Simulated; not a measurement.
# Te4Sc4, PBE: a self-consistent calculation at fixed positions

Program: an electronic-structure code (development build), plane waves with its own PAW datasets. The cell is a slab in vacuum. It was generated, and needn't be a real material.

## Input

Lengths are in Å, energies in eV and positions fractional. Keys for the starting density, mixing and convergence are left out.

```yaml
crystal:
  lattice:
    - [6.985084, 0.0, 0.0]
    - [-0.036598, 13.614928, 0.0]
    - [0.0, 0.0, 15.90825308]
  atoms:
    - { symbol: Te, position: [0.384345, 0.272293, 0.50104685] }
    - { symbol: Te, position: [0.103003, 0.757319, 0.51650044] }
    - { symbol: Te, position: [0.765511, 0.98582, 0.49543328] }
    - { symbol: Te, position: [0.720493, 0.50607, 0.48349956] }
    - { symbol: Sc, position: [0.43143, 0.615942, 0.50506907] }
    - { symbol: Sc, position: [0.086111, 0.129189, 0.50575441] }
    - { symbol: Sc, position: [0.394274, 0.877193, 0.50128946] }
    - { symbol: Sc, position: [0.061053, 0.375651, 0.50321182] }
kpoints:
  mp_grid: { grid: [3, 2, 1], shift: [0.0, 0.0, 0.0] }
magnetization:
  spin_polarized: false
scf:
  occupations: { method: fermi_dirac }
hamiltonian:
  pseudopotentials: { kind: paw }
  xc: pbe
basis:
  ecutwfc: 420
```

## Result

- Free energy: -36460.9049 eV per cell, -4557.6131 eV per atom (its zero depends on the PAW datasets)
- Energy extrapolated to zero smearing: -36460.7472 eV per cell
- Valence electrons: 108
- k-points at the start of the run: 4
- Spin: not polarised

Electrons near each atom are the smooth valence density's integral over a sphere (radii in Å: Te 1.40, Sc 1.40). The spheres may overlap, only waves up to 11 Å⁻¹ are summed, and the values aren't ionic charges.

| Atom | Electrons |
|---|---|
| Te 1 | 14.14 |
| Te 2 | 14.13 |
| Te 3 | 14.07 |
| Te 4 | 14.20 |
| Sc 5 | 9.39 |
| Sc 6 | 9.27 |
| Sc 7 | 9.35 |
| Sc 8 | 9.35 |

Long-wave Fourier components of the smooth valence density, as its integral over the cell times exp(-iG·r), in electrons:

| h k l | d, Å | Re | Im |
|---|---|---|---|
| 0 0 1 | 15.908 | -105 | 0.65 |
| 0 1 0 | 13.615 | -1.99 | 1.43 |
| 0 1 1 | 10.344 | 0.64 | -0.17 |
| 0 1 -1 | 10.344 | 3.15 | -2.47 |
| 0 0 2 | 7.954 | 97.6 | -1.21 |
| 1 0 0 | 6.985 | 0.29 | -7.73 |
| 0 1 2 | 6.868 | 0.72 | -1.13 |
| 0 1 -2 | 6.868 | -3.92 | 3.12 |
| 0 2 0 | 6.808 | 1.13 | 6.77 |
| 1 0 1 | 6.396 | 3.00 | 9.12 |
| 1 0 -1 | 6.396 | -3.47 | 6.21 |
| 0 2 1 | 6.258 | -0.98 | -10.0 |
| 0 2 -1 | 6.258 | -1.23 | -3.24 |
| 1 -1 0 | 6.222 | 8.30 | -0.41 |

This state isn't known to be the ground state.
